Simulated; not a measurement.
# Br2Rb, PBE: a self-consistent calculation at fixed positions

Program: an electronic-structure code (development build), plane waves with its own PAW datasets. The cell is a known structure type with other elements put in, then strained and with its atoms displaced. It was generated, and needn't be a real material.

## Input

Lengths are in Å, energies in eV and positions fractional. Keys for the starting density, mixing and convergence are left out.

```yaml
crystal:
  lattice:
    - [0.019666, 4.342382, 0.026908]
    - [4.238825, 0.019666, 0.002285]
    - [2.125113, 2.132365, -7.881591]
  atoms:
    - { symbol: Br, position: [0.34673, 0.418471, 0.276427] }
    - { symbol: Br, position: [0.631113, 0.680238, 0.70741] }
    - { symbol: Rb, position: [0.030255, 0.037105, 0.988081] }
kpoints:
  mp_grid: { grid: [4, 5, 3], shift: [0.5, 0.0, 0.5] }
magnetization:
  spin_polarized: false
scf:
  occupations: { method: fermi_dirac }
  lower_state_search: "off"
hamiltonian:
  pseudopotentials: { kind: paw }
  xc: pbe
basis:
  ecutwfc: 420
```

## Result

- Free energy: -8836.0744 eV per cell, -2945.3581 eV per atom (its zero depends on the PAW datasets)
- Energy extrapolated to zero smearing: -8835.9580 eV per cell
- Valence electrons: 23
- k-points at the start of the run: 30
- Spin: not polarised

Electrons near each atom are the smooth valence density's integral over a sphere (radii in Å: Br 1.40, Rb 1.40). The spheres may overlap, only waves up to 11 Å⁻¹ are summed, and the values aren't ionic charges.

| Atom | Electrons |
|---|---|
| Br 1 | 5.87 |
| Br 2 | 5.88 |
| Rb 3 | 7.43 |

Long-wave Fourier components of the smooth valence density, as its integral over the cell times exp(-iG·r), in electrons:

| h k l | d, Å | Re | Im |
|---|---|---|---|
| 0 0 1 | 7.896 | 4.94 | 0.44 |
| 1 0 0 | 4.200 | 0.02 | -1.49 |
| 1 0 1 | 4.173 | 0.12 | -1.35 |
| 0 1 0 | 4.095 | -0.21 | 0.53 |
| 0 1 1 | 4.093 | 0.73 | 0.40 |
| 0 0 2 | 3.948 | -2.18 | 0.05 |
| 1 0 -1 | 3.370 | 10.7 | -1.14 |
| 1 0 2 | 3.329 | 10.6 | 0.82 |
| 0 1 -1 | 3.303 | 9.76 | -3.42 |
| 0 1 2 | 3.300 | 10.6 | -1.66 |
| 1 1 1 | 3.047 | 9.70 | -2.55 |
| 1 -1 0 | 3.019 | 9.50 | 2.30 |
| 1 1 0 | 2.852 | 2.93 | -1.45 |
| 1 1 2 | 2.834 | 2.40 | -0.86 |

This state isn't known to be the ground state.
